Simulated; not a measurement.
# CrSmO3, PBE: a self-consistent calculation at fixed positions

Program: an electronic-structure code (development build), plane waves with its own PAW datasets. The cell matches entry 4124865 of the Crystallography Open Database, at 1.007 times its volume per atom.

## Input

Lengths are in Å, energies in eV and positions fractional. Keys for the starting density, mixing and convergence are left out.

```yaml
crystal:
  lattice:
    - [3.869142, 0.0, 0.0]
    - [0.0, 3.869142, 0.0]
    - [0.0, 0.0, 3.869142]
  atoms:
    - { symbol: Cr, position: [0.5, 0.5, 0.5] }
    - { symbol: Sm, position: [0.0, 0.0, 0.0] }
    - { symbol: O, position: [0.5, 0.5, 0.0] }
    - { symbol: O, position: [0.0, 0.5, 0.5] }
    - { symbol: O, position: [0.5, 0.0, 0.5] }
kpoints:
  mp_grid: { grid: [5, 5, 5], shift: [0.5, 0.5, 0.5] }
magnetization:
  spin_polarized: false
scf:
  occupations: { method: fermi_dirac }
  lower_state_search: "off"
hamiltonian:
  pseudopotentials: { kind: paw }
  xc: pbe
basis:
  ecutwfc: 420
```

## Result

- Free energy: -13324.8456 eV per cell, -2664.9691 eV per atom (its zero depends on the PAW datasets)
- Energy extrapolated to zero smearing: -13324.4390 eV per cell
- Valence electrons: 48
- k-points at the start of the run: 10
- Spin: not polarised

Electrons near each atom are the smooth valence density's integral over a sphere (radii in Å: Cr 1.40, Sm 1.40, O 0.95). The spheres may overlap, only waves up to 11 Å⁻¹ are summed, and the values aren't ionic charges.

| Atom | Electrons |
|---|---|
| Cr 1 | 14.58 |
| Sm 2 | 13.57 |
| O 3 | 5.70 |
| O 4 | 5.70 |
| O 5 | 5.70 |

Long-wave Fourier components of the smooth valence density, as the integral over the cell of the density times exp(-iG·r), in electrons:

| h k l | d, Å | Re | Im |
|---|---|---|---|
| 0 0 1 | 3.869 | -5.10 | 0.00 |
| 0 1 0 | 3.869 | -5.10 | 0.00 |
| 1 0 0 | 3.869 | -5.10 | 0.00 |
| 0 1 1 | 2.736 | 12.4 | 0.00 |
| 0 1 -1 | 2.736 | 12.4 | 0.00 |
| 1 0 1 | 2.736 | 12.4 | 0.00 |
| 1 0 -1 | 2.736 | 12.4 | 0.00 |
| 1 1 0 | 2.736 | 12.4 | 0.00 |
| 1 -1 0 | 2.736 | 12.4 | 0.00 |
| 1 1 1 | 2.234 | 9.20 | 0.00 |
| 1 1 -1 | 2.234 | 9.20 | 0.00 |
| 1 -1 1 | 2.234 | 9.20 | 0.00 |
| 1 -1 -1 | 2.234 | 9.20 | 0.00 |
| 0 0 2 | 1.935 | 19.7 | 0.00 |

This state isn't known to be the ground state. Spin polarisation was switched off, and a magnetic state may lie much lower.
